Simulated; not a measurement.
# Gd, r2SCAN: a self-consistent calculation at fixed positions

Program: an electronic-structure code (development build), plane waves with its own PAW datasets. The cell is a known structure type with other elements put in, then strained and with its atoms displaced. It was generated, and needn't be a real material.

## Input

Lengths are in Å, energies in eV and positions fractional. Keys for the starting density, mixing and convergence are left out.

```yaml
crystal:
  lattice:
    - [0.039097, 2.582264, 2.528654]
    - [2.577977, -0.015368, 2.583119]
    - [2.592048, 2.650801, -0.029439]
  atoms:
    - { symbol: Gd, position: [0.157796, 0.088474, 0.881019] }
kpoints:
  mp_grid: { grid: [6, 6, 6], shift: [0.0, 0.0, 0.5] }
magnetization:
  spin_polarized: false
scf:
  occupations: { method: fermi_dirac, width: 0.0341 }
  lower_state_search: standard
hamiltonian:
  pseudopotentials: { kind: paw }
  xc: r2scan
basis:
  ecutwfc: 500
```

## Result

- Free energy: -9338.1927 eV per cell, -9338.1927 eV per atom (its zero depends on the PAW datasets)
- Energy extrapolated to zero smearing: -9338.1898 eV per cell
- Valence electrons: 18
- k-points at the start of the run: 108
- Spin: not polarised

Electrons near each atom are the smooth valence density's integral over a sphere (radii in Å: Gd 1.40). The spheres may overlap, only waves up to 11 Å⁻¹ are summed, and the values aren't ionic charges.

| Atom | Electrons |
|---|---|
| Gd 1 | 15.86 |

Long-wave Fourier components of the smooth valence density, as its integral over the cell times exp(-iG·r), in electrons:

| h k l | d, Å | Re | Im |
|---|---|---|---|
| 0 0 1 | 3.028 | 7.75 | 7.18 |
| 0 1 0 | 3.007 | 8.93 | -5.55 |
| 1 1 1 | 2.984 | 7.28 | -7.49 |
| 1 0 0 | 2.924 | 5.62 | -8.60 |
| 1 0 1 | 2.623 | 9.08 | -2.26 |
| 1 1 0 | 2.570 | 0.21 | -9.18 |
| 0 1 1 | 2.565 | 9.01 | 1.75 |
| 0 1 -1 | 1.866 | 1.59 | -5.79 |
| 1 1 2 | 1.853 | 5.92 | -0.31 |
| 1 2 1 | 1.825 | 1.23 | -5.62 |
| 1 -1 0 | 1.815 | 5.17 | -2.40 |
| 2 1 1 | 1.806 | -1.23 | -5.51 |
| 1 0 -1 | 1.806 | -0.94 | -5.56 |
| 1 0 2 | 1.597 | 3.79 | 2.09 |

This state isn't known to be the ground state.
